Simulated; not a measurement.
# Na2As4In2K4, PBE: a self-consistent calculation at fixed positions

Program: an electronic-structure code (development build), plane waves with its own PAW datasets. The cell is strained, with displaced atoms. It was generated, and needn't be a real material.

## Input

Lengths are in Å, energies in eV and positions fractional. Keys for the starting density, mixing and convergence are left out.

```yaml
crystal:
  lattice:
    - [0.065579, -0.096085, 6.872266]
    - [6.748373, 0.094998, 0.065463]
    - [3.448645, 7.739073, -3.511685]
  atoms:
    - { symbol: Na, position: [0.239399, 0.009806, 0.986586] }
    - { symbol: Na, position: [0.744178, 0.987617, 0.000639] }
    - { symbol: As, position: [0.590003, 0.609718, 0.190451] }
    - { symbol: As, position: [0.385343, 0.390459, 0.798942] }
    - { symbol: As, position: [0.898517, 0.831782, 0.807598] }
    - { symbol: As, position: [0.107924, 0.189949, 0.190292] }
    - { symbol: In, position: [0.734698, 0.49472, 0.998382] }
    - { symbol: In, position: [0.23977, 0.502154, 0.999304] }
    - { symbol: K, position: [0.822518, 0.423846, 0.660083] }
    - { symbol: K, position: [0.169255, 0.591266, 0.357186] }
    - { symbol: K, position: [0.671333, 0.073994, 0.344218] }
    - { symbol: K, position: [0.338309, 0.936896, 0.657641] }
kpoints:
  mp_grid: { grid: [3, 3, 3], shift: [0.5, 0.0, 0.5] }
magnetization:
  spin_polarized: false
scf:
  occupations: { method: fermi_dirac }
  lower_state_search: "off"
hamiltonian:
  pseudopotentials: { kind: paw }
  xc: pbe
basis:
  ecutwfc: 420
```

## Result

- Free energy: -39749.9152 eV per cell, -3312.4929 eV per atom (its zero depends on the PAW datasets)
- Energy extrapolated to zero smearing: -39749.9147 eV per cell
- Valence electrons: 140
- k-points at the start of the run: 14
- Spin: not polarised

Electrons near each atom are the smooth valence density's integral over a sphere (radii in Å: Na 1.40, As 1.40, In 1.40, K 1.40). The spheres may overlap, only waves up to 11 Å⁻¹ are summed, and the values aren't ionic charges.

| Atom | Electrons |
|---|---|
| Na 1 | 8.36 |
| Na 2 | 8.34 |
| As 3 | 14.06 |
| As 4 | 14.05 |
| As 5 | 14.04 |
| As 6 | 14.06 |
| In 7 | 11.49 |
| In 8 | 11.55 |
| K 9 | 7.83 |
| K 10 | 7.83 |
| K 11 | 7.84 |
| K 12 | 7.84 |

Long-wave Fourier components of the smooth valence density, as the integral over the cell of the density times exp(-iG·r), in electrons:

| h k l | d, Å | Re | Im |
|---|---|---|---|
| 0 0 1 | 7.639 | 41.9 | 1.80 |
| 1 0 -1 | 6.333 | 0.01 | -0.96 |
| 0 1 1 | 6.237 | -14.7 | 1.01 |
| 1 0 0 | 6.199 | -0.86 | -1.73 |
| 0 1 0 | 6.107 | -14.6 | -0.72 |
| 1 1 0 | 4.861 | -0.05 | 1.03 |
| 1 -1 -1 | 4.766 | 5.72 | 0.28 |
| 1 0 -2 | 4.148 | 0.56 | -1.69 |
| 0 1 2 | 4.121 | -3.96 | 4.01 |
| 1 -1 -2 | 4.118 | -22.6 | 0.92 |
| 1 1 1 | 4.102 | -22.2 | -1.76 |
| 1 1 -1 | 4.101 | 22.9 | -0.63 |
| 1 0 1 | 4.036 | 0.84 | 0.83 |
| 0 1 -1 | 4.010 | -1.13 | -1.54 |

This state isn't known to be the ground state.
